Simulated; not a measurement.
# Cs2Cu4Cl6, r2SCAN: a self-consistent calculation at fixed positions

Program: an electronic-structure code (development build), plane waves with its own PAW datasets. The cell matches entry 7246301 of the Crystallography Open Database, at 1.016 times its volume per atom.

## Input

Lengths are in Å, energies in eV and positions fractional. Keys for the starting density, mixing and convergence are left out.

```yaml
crystal:
  lattice:
    - [4.77405877, 5.97471086, 0.0]
    - [4.77405877, -5.97471086, 0.0]
    - [0.0, 0.0, -5.62387227]
  atoms:
    - { symbol: Cs, position: [0.6846, 0.3154, 0.75] }
    - { symbol: Cs, position: [0.3154, 0.6846, 0.25] }
    - { symbol: Cu, position: [0.8358, 0.8358, 0.0] }
    - { symbol: Cu, position: [0.1642, 0.1642, 0.5] }
    - { symbol: Cu, position: [0.1642, 0.1642, 0.0] }
    - { symbol: Cu, position: [0.8358, 0.8358, 0.5] }
    - { symbol: Cl, position: [0.1133, 0.8867, 0.75] }
    - { symbol: Cl, position: [0.8867, 0.1133, 0.25] }
    - { symbol: Cl, position: [0.5992, 0.831, 0.75] }
    - { symbol: Cl, position: [0.4008, 0.169, 0.25] }
    - { symbol: Cl, position: [0.831, 0.5992, 0.25] }
    - { symbol: Cl, position: [0.169, 0.4008, 0.75] }
kpoints:
  mp_grid: { grid: [3, 3, 3], shift: [0.0, 0.0, 0.0] }
magnetization:
  spin_polarized: false
scf:
  occupations: { method: fermi_dirac }
  lower_state_search: "off"
hamiltonian:
  pseudopotentials: { kind: paw }
  xc: r2scan
basis:
  ecutwfc: 500
```

## Result

- Free energy: -44411.8141 eV per cell, -3700.9845 eV per atom (its zero depends on the PAW datasets)
- Energy extrapolated to zero smearing: -44411.8140 eV per cell
- Valence electrons: 136
- k-points at the start of the run: 8
- Spin: not polarised

Electrons near each atom are the smooth valence density's integral over a sphere (radii in Å: Cs 1.40, Cu 1.40, Cl 1.28). The spheres may overlap, only waves up to 11 Å⁻¹ are summed, and the values aren't ionic charges.

| Atom | Electrons |
|---|---|
| Cs 1 | 6.66 |
| Cs 2 | 6.66 |
| Cu 3 | 18.50 |
| Cu 4 | 18.50 |
| Cu 5 | 18.50 |
| Cu 6 | 18.50 |
| Cl 7 | 6.27 |
| Cl 8 | 6.27 |
| Cl 9 | 6.28 |
| Cl 10 | 6.28 |
| Cl 11 | 6.28 |
| Cl 12 | 6.28 |

Long-wave Fourier components of the smooth valence density, as its integral over the cell times exp(-iG·r), in electrons:

| h k l | d, Å | Re | Im |
|---|---|---|---|
| 0 1 0 | 7.459 | 36.7 | 0.00 |
| 1 0 0 | 7.459 | 36.7 | 0.00 |
| 1 -1 0 | 5.975 | 65.8 | 0.00 |
| 1 1 0 | 4.774 | -29.8 | 0.00 |
| 0 1 1 | 4.491 | -0.20 | 0.00 |
| 0 1 -1 | 4.491 | 0.20 | 0.00 |
| 1 0 1 | 4.491 | 0.20 | 0.00 |
| 1 0 -1 | 4.491 | -0.20 | 0.00 |
| 1 -1 1 | 4.095 | -2.85 | 0.00 |
| 1 -1 -1 | 4.095 | 2.85 | 0.00 |
| 0 2 0 | 3.730 | -36.3 | 0.00 |
| 2 0 0 | 3.730 | -36.3 | 0.00 |
| 1 -2 0 | 3.676 | 37.7 | 0.00 |
| 2 -1 0 | 3.676 | 37.7 | 0.00 |

This state isn't known to be the ground state.
